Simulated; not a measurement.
# SbNi2Mn, PBEsol: a self-consistent calculation at fixed positions

Program: an electronic-structure code (development build), plane waves with its own PAW datasets. The cell is a known structure type with other elements put in, at an estimated volume. It was generated, and needn't be a real material.

## Input

Lengths are in Å, energies in eV and positions fractional. Keys for the starting density, mixing and convergence are left out.

```yaml
crystal:
  lattice:
    - [0.0, 3.001545, 3.001545]
    - [3.001545, 0.0, 3.001545]
    - [3.001545, 3.001545, 0.0]
  atoms:
    - { symbol: Sb, position: [0.5, 0.5, 0.5] }
    - { symbol: Ni, position: [0.25, 0.25, 0.25] }
    - { symbol: Ni, position: [0.75, 0.75, 0.75] }
    - { symbol: Mn, position: [0.0, 0.0, 0.0] }
kpoints:
  mp_grid: { grid: [5, 5, 5], shift: [0.0, 0.0, 0.0] }
magnetization:
  spin_polarized: false
scf:
  occupations: { method: gaussian, width: 0.1007 }
  lower_state_search: "off"
hamiltonian:
  pseudopotentials: { kind: paw }
  xc: pbesol
basis:
  ecutwfc: 420
```

## Result

- Free energy: -21885.8251 eV per cell, -5471.4563 eV per atom (its zero depends on the PAW datasets)
- Energy extrapolated to zero smearing: -21885.7980 eV per cell
- Valence electrons: 66
- k-points at the start of the run: 10
- Spin: not polarised

Electrons near each atom are the smooth valence density's integral over a sphere (radii in Å: Sb 1.40, Ni 1.38, Mn 1.40). The spheres may overlap, only waves up to 11 Å⁻¹ are summed, and the values aren't ionic charges.

| Atom | Electrons |
|---|---|
| Sb 1 | 13.43 |
| Ni 2 | 17.91 |
| Ni 3 | 17.91 |
| Mn 4 | 14.61 |

Long-wave Fourier components of the smooth valence density, as its integral over the cell times exp(-iG·r), in electrons:

| h k l | d, Å | Re | Im |
|---|---|---|---|
| 0 0 1 | 3.466 | 1.43 | 0.00 |
| 0 1 0 | 3.466 | 1.43 | 0.00 |
| 1 0 0 | 3.466 | 1.43 | 0.00 |
| 1 1 1 | 3.466 | 1.43 | 0.00 |
| 0 1 1 | 3.002 | -8.02 | 0.00 |
| 1 0 1 | 3.002 | -8.02 | 0.00 |
| 1 1 0 | 3.002 | -8.02 | 0.00 |
| 0 1 -1 | 2.122 | 36.1 | 0.00 |
| 1 0 -1 | 2.122 | 36.1 | 0.00 |
| 1 1 2 | 2.122 | 36.1 | 0.00 |
| 1 2 1 | 2.122 | 36.1 | 0.00 |
| 1 -1 0 | 2.122 | 36.1 | 0.00 |
| 2 1 1 | 2.122 | 36.1 | 0.00 |
| 0 1 2 | 1.810 | 1.55 | 0.00 |

This state isn't known to be the ground state.
